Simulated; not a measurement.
# Ag2Sb2Ba2, PBE: a self-consistent calculation at fixed positions

Program: an electronic-structure code (development build), plane waves with its own PAW datasets. The cell is strained, with displaced atoms. It was generated, and needn't be a real material.

## Input

Lengths are in Å, energies in eV and positions fractional. Keys for the starting density, mixing and convergence are left out.

```yaml
crystal:
  lattice:
    - [2.508673, 4.333995, 0.028391]
    - [-2.476349, 4.315332, 0.036946]
    - [-0.016231, 0.071569, 9.414702]
  atoms:
    - { symbol: Ag, position: [0.993438, 0.998211, 0.001389] }
    - { symbol: Ag, position: [0.950754, 0.052299, 0.497479] }
    - { symbol: Sb, position: [0.357788, 0.32697, 0.746033] }
    - { symbol: Sb, position: [0.649916, 0.663096, 0.261351] }
    - { symbol: Ba, position: [0.336523, 0.344755, 0.2544] }
    - { symbol: Ba, position: [0.637847, 0.660987, 0.726749] }
kpoints:
  mp_grid: { grid: [4, 4, 2], shift: [0.0, 0.0, 0.0] }
magnetization:
  spin_polarized: false
scf:
  occupations: { method: fermi_dirac }
  lower_state_search: "off"
hamiltonian:
  pseudopotentials: { kind: paw }
  xc: pbe
basis:
  ecutwfc: 420
```

## Result

- Free energy: -40046.7195 eV per cell, -6674.4533 eV per atom (its zero depends on the PAW datasets)
- Energy extrapolated to zero smearing: -40046.6728 eV per cell
- Valence electrons: 88
- k-points at the start of the run: 20
- Spin: not polarised

Electrons near each atom are the smooth valence density's integral over a sphere (radii in Å: Ag 1.40, Sb 1.40, Ba 1.40). The spheres may overlap, only waves up to 11 Å⁻¹ are summed, and the values aren't ionic charges.

| Atom | Electrons |
|---|---|
| Ag 1 | 17.84 |
| Ag 2 | 17.88 |
| Sb 3 | 13.27 |
| Sb 4 | 13.26 |
| Ba 5 | 7.57 |
| Ba 6 | 7.59 |

Long-wave Fourier components of the smooth valence density, as the integral over the cell of the density times exp(-iG·r), in electrons:

| h k l | d, Å | Re | Im |
|---|---|---|---|
| 0 0 1 | 9.414 | -2.88 | -0.50 |
| 0 0 2 | 4.707 | -3.96 | -0.12 |
| 1 0 0 | 4.333 | 9.76 | 5.16 |
| 1 1 0 | 4.324 | 17.9 | 0.20 |
| 0 1 0 | 4.305 | 12.7 | -5.04 |
| 1 1 1 | 3.952 | -9.77 | 2.20 |
| 1 0 1 | 3.943 | 10.9 | -6.19 |
| 0 1 1 | 3.931 | 12.0 | 4.43 |
| 1 0 -1 | 3.929 | -7.14 | -3.35 |
| 1 1 -1 | 3.907 | 11.1 | 1.99 |
| 0 1 -1 | 3.899 | -8.43 | 3.62 |
| 1 1 2 | 3.209 | 36.9 | 0.55 |
| 1 0 2 | 3.195 | 40.9 | 5.11 |
| 0 1 2 | 3.193 | 38.6 | -3.51 |

This state isn't known to be the ground state.
